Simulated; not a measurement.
# Sb8Be8Na8, a composed functional: a self-consistent calculation at fixed positions

Program: an electronic-structure code (development build), plane waves with its own PAW datasets. The cell is a slab in vacuum. It was generated, and needn't be a real material.

## Input

Lengths are in Å, energies in eV and positions fractional. Keys for the starting density, mixing and convergence are left out.

```yaml
crystal:
  lattice:
    - [10.087707, 0.0, 0.0]
    - [0.905086, -4.08012, 0.0]
    - [0.0, 0.0, 23.399981]
  atoms:
    - { symbol: Sb, position: [0.212779, 0.609463, 0.021429] }
    - { symbol: Sb, position: [0.10663, 0.260708, 0.170177] }
    - { symbol: Sb, position: [0.963823, 0.841972, 0.306395] }
    - { symbol: Sb, position: [0.866774, 0.371285, 0.448299] }
    - { symbol: Sb, position: [0.623213, 0.00253, 0.140659] }
    - { symbol: Sb, position: [0.527959, 0.52067, 0.279669] }
    - { symbol: Sb, position: [0.367989, 0.169216, 0.413265] }
    - { symbol: Sb, position: [0.245705, 0.79299, 0.567927] }
    - { symbol: Be, position: [0.657231, 0.415986, 0.093432] }
    - { symbol: Be, position: [0.532673, 0.030232, 0.233555] }
    - { symbol: Be, position: [0.421033, 0.614364, 0.378715] }
    - { symbol: Be, position: [0.285446, 0.259361, 0.508563] }
    - { symbol: Be, position: [0.188353, 0.108934, 0.059071] }
    - { symbol: Be, position: [0.081422, 0.717596, 0.207862] }
    - { symbol: Be, position: [0.929521, 0.327246, 0.348698] }
    - { symbol: Be, position: [0.809665, 0.888159, 0.497824] }
    - { symbol: Na, position: [0.921684, 0.814298, 0.080387] }
    - { symbol: Na, position: [0.797762, 0.419246, 0.214087] }
    - { symbol: Na, position: [0.664798, 0.922211, 0.362931] }
    - { symbol: Na, position: [0.56565, 0.625422, 0.491949] }
    - { symbol: Na, position: [0.97677, 0.374907, 0.568087] }
    - { symbol: Na, position: [0.378261, 0.623329, 0.145346] }
    - { symbol: Na, position: [0.238822, 0.167264, 0.286873] }
    - { symbol: Na, position: [0.12854, 0.790388, 0.430209] }
kpoints:
  mp_grid: { grid: [2, 5, 1], shift: [0.0, 0.5, 0.0] }
magnetization:
  spin_polarized: false
scf:
  occupations: { method: gaussian, width: 0.0957 }
  lower_state_search: "off"
hamiltonian:
  pseudopotentials: { kind: paw }
  xc: { exchange: { b88: 0.48, slater: 0.52 }, correlation: lyp }
basis:
  ecutwfc: 420
```

## Result

- Free energy: -63547.0932 eV per cell, -2647.7956 eV per atom (its zero depends on the PAW datasets)
- Energy extrapolated to zero smearing: -63547.0674 eV per cell
- Valence electrons: 208
- k-points at the start of the run: 6
- Spin: not polarised

Electrons near each atom are the smooth valence density's integral over a sphere (radii in Å: Sb 1.40, Be 1.31, Na 1.40). The spheres may overlap, only waves up to 11 Å⁻¹ are summed, and the values aren't ionic charges.

| Atom | Electrons |
|---|---|
| Sb 1 | 13.23 |
| Sb 2 | 13.35 |
| Sb 3 | 13.32 |
| Sb 4 | 13.28 |
| Sb 5 | 13.37 |
| Sb 6 | 13.33 |
| Sb 7 | 13.42 |
| Sb 8 | 13.09 |
| Be 9 | 1.68 |
| Be 10 | 1.93 |
| Be 11 | 1.94 |
| Be 12 | 1.70 |
| Be 13 | 1.84 |
| Be 14 | 2.02 |
| Be 15 | 1.93 |
| Be 16 | 1.56 |
| Na 17 | 8.22 |
| Na 18 | 8.28 |
| Na 19 | 8.28 |
| Na 20 | 8.23 |
| Na 21 | 8.23 |
| Na 22 | 8.25 |
| Na 23 | 8.26 |
| Na 24 | 8.27 |

Long-wave Fourier components of the smooth valence density, as its integral over the cell times exp(-iG·r), in electrons:

| h k l | d, Å | Re | Im |
|---|---|---|---|
| 0 0 1 | 23.400 | -36.9 | -106 |
| 0 0 2 | 11.700 | 13.8 | -11.7 |
| 1 0 0 | 9.848 | 10.9 | -18.7 |
| 1 0 1 | 9.077 | 6.49 | 1.99 |
| 1 0 -1 | 9.077 | -7.12 | -5.17 |
| 0 0 3 | 7.800 | -19.4 | -10.8 |
| 1 0 2 | 7.535 | 0.88 | -25.4 |
| 1 0 -2 | 7.535 | 18.9 | -10.6 |
| 1 0 3 | 6.114 | 10.9 | -6.80 |
| 1 0 -3 | 6.114 | -2.41 | -15.7 |
| 0 0 4 | 5.850 | -2.12 | -7.03 |
| 1 0 4 | 5.030 | -4.71 | -13.2 |
| 1 0 -4 | 5.030 | 15.0 | 5.52 |
| 2 0 0 | 4.924 | -0.90 | -5.50 |

This state isn't known to be the ground state.
